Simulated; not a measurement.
# U2B2N2, HSE06: a self-consistent calculation at fixed positions

Program: an electronic-structure code (development build), plane waves with its own PAW datasets. The cell matches entry 1511244 of the Crystallography Open Database, at 1.043 times its volume per atom. It carries a charge of -1 e.

## Input

Lengths are in Å, energies in eV and positions fractional. Keys for the starting density, mixing and convergence are left out.

```yaml
crystal:
  lattice:
    - [3.635679, 0.0, 0.0]
    - [1.81784, -5.997081, 0.0]
    - [0.0, 0.0, -3.372316]
  atoms:
    - { symbol: U, position: [0.1386, 0.7228, 0.75] }
    - { symbol: U, position: [0.8614, 0.2772, 0.25] }
    - { symbol: B, position: [0.4624, 0.0752, 0.75] }
    - { symbol: B, position: [0.5376, 0.9248, 0.25] }
    - { symbol: "N", position: [0.3357, 0.3286, 0.75] }
    - { symbol: "N", position: [0.6643, 0.6714, 0.25] }
kpoints:
  mp_grid: { grid: [3, 2, 3], shift: [0, 0, 0] }
magnetization:
  spin_polarized: false
scf:
  occupations: { method: fermi_dirac }
hamiltonian:
  pseudopotentials: { kind: paw }
  xc: hse06
total_charge: -1
basis:
  ecutwfc: 420
```

## Result

The hybrid ran on the mesh above. Its free energy and density were then corrected to a 5×3×5 mesh, by adding the change that a PBE run showed between the two meshes.

- Free energy: -29246.7682 eV per cell, -4874.4614 eV per atom (its zero depends on the PAW datasets)
- Valence electrons: 45
- k-points at the start of the run: 8
- Spin: not polarised

Electrons near each atom are the smooth valence density's integral over a sphere (radii in Å: U 1.40, B 1.15, N 1.02). The spheres may overlap, only waves up to 11 Å⁻¹ are summed, and the values aren't ionic charges.

| Atom | Electrons |
|---|---|
| U 1 | 11.14 |
| U 2 | 11.14 |
| B 3 | 3.48 |
| B 4 | 3.48 |
| N 5 | 5.16 |
| N 6 | 5.16 |

Long-wave Fourier components of the smooth valence density, as the integral over the cell of the density times exp(-iG·r), in electrons:

| h k l | d, Å | Re | Im |
|---|---|---|---|
| 0 1 0 | 5.997 | -3.49 | 0.00 |
| 1 0 0 | 3.479 | 1.77 | 0.00 |
| 1 1 0 | 3.479 | 1.77 | 0.00 |
| 0 2 0 | 2.998 | -12.3 | 0.00 |
| 0 1 1 | 2.939 | -3.11 | 0.00 |
| 0 1 -1 | 2.939 | 3.11 | 0.00 |
| 1 2 0 | 2.690 | -3.24 | 0.00 |
| 1 -1 0 | 2.690 | -3.24 | 0.00 |
| 1 0 1 | 2.421 | 10.3 | 0.00 |
| 1 0 -1 | 2.421 | -10.3 | 0.00 |
| 1 1 1 | 2.421 | -10.3 | 0.00 |
| 1 1 -1 | 2.421 | 10.3 | 0.00 |
| 0 2 1 | 2.241 | -1.18 | 0.00 |
| 0 2 -1 | 2.241 | 1.18 | 0.00 |

A later search on this cell and these settings reached a state 27 meV per atom lower, so the state above isn't the ground state.
